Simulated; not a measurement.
# Na3F3O3Se, r2SCAN: a self-consistent calculation at fixed positions

Program: an electronic-structure code (development build), plane waves with its own PAW datasets. The cell is a known structure type with other elements put in, at an estimated volume. It was generated, and needn't be a real material.

## Input

Lengths are in Å, energies in eV and positions fractional. Keys for the starting density, mixing and convergence are left out.

```yaml
crystal:
  lattice:
    - [0.0, -3.298318, 4.745049]
    - [2.786956, -1.764025, -4.745049]
    - [5.991195, 0.0, 0.0]
  atoms:
    - { symbol: Na, position: [0.2275, 0.455, 0.3175] }
    - { symbol: F, position: [0.8246, 0.9566, 0.6908] }
    - { symbol: F, position: [0.3526, 0.1772, 0.6908] }
    - { symbol: F, position: [0.132, 0.4846, 0.6908] }
    - { symbol: O, position: [0.2542, 0.1548, 0.1533] }
    - { symbol: O, position: [0.6919, 0.9461, 0.1533] }
    - { symbol: O, position: [0.9006, 0.5925, 0.1533] }
    - { symbol: Se, position: [0.0, 0.0, 0.0] }
    - { symbol: Na, position: [0.7349, 0.4698, 0.7953] }
    - { symbol: Na, position: [0.51, 0.02, 0.47] }
kpoints:
  mp_grid: { grid: [4, 4, 4], shift: [0.0, 0.0, 0.5] }
magnetization:
  spin_polarized: false
scf:
  occupations: { method: gaussian, width: 0.0686 }
  lower_state_search: "off"
hamiltonian:
  pseudopotentials: { kind: paw }
  xc: r2scan
basis:
  ecutwfc: 500
```

## Result

- Free energy: -14080.0052 eV per cell, -1408.0005 eV per atom (its zero depends on the PAW datasets)
- Energy extrapolated to zero smearing: -14080.0052 eV per cell
- Valence electrons: 82
- k-points at the start of the run: 12
- Spin: not polarised

Electrons near each atom are the smooth valence density's integral over a sphere (radii in Å: Na 1.40, F 0.96, O 0.95, Se 1.40). The spheres may overlap, only waves up to 11 Å⁻¹ are summed, and the values aren't ionic charges.

| Atom | Electrons |
|---|---|
| Na 1 | 8.29 |
| F 2 | 6.68 |
| F 3 | 6.68 |
| F 4 | 6.68 |
| O 5 | 5.60 |
| O 6 | 5.60 |
| O 7 | 5.60 |
| Se 8 | 15.79 |
| Na 9 | 8.25 |
| Na 10 | 8.29 |

Long-wave Fourier components of the smooth valence density, as its integral over the cell times exp(-iG·r), in electrons:

| h k l | d, Å | Re | Im |
|---|---|---|---|
| 0 0 1 | 4.976 | 6.91 | 3.51 |
| 0 1 1 | 4.745 | 11.4 | 0.80 |
| 1 0 0 | 4.745 | 11.4 | -0.80 |
| 1 -1 0 | 4.745 | 11.4 | 0.80 |
| 1 0 1 | 4.157 | 11.3 | 8.61 |
| 0 1 0 | 4.157 | 11.3 | -8.61 |
| 1 -1 -1 | 4.157 | 11.3 | -8.61 |
| 0 1 2 | 2.992 | 23.5 | -6.03 |
| 1 0 -1 | 2.992 | 23.5 | 6.03 |
| 1 -1 1 | 2.992 | 23.5 | -6.03 |
| 1 1 1 | 2.889 | 18.1 | -1.96 |
| 1 -2 -1 | 2.889 | 18.1 | -1.96 |
| 2 -1 0 | 2.889 | 18.1 | 1.96 |
| 0 1 -1 | 2.564 | 1.89 | 4.49 |

This state isn't known to be the ground state.
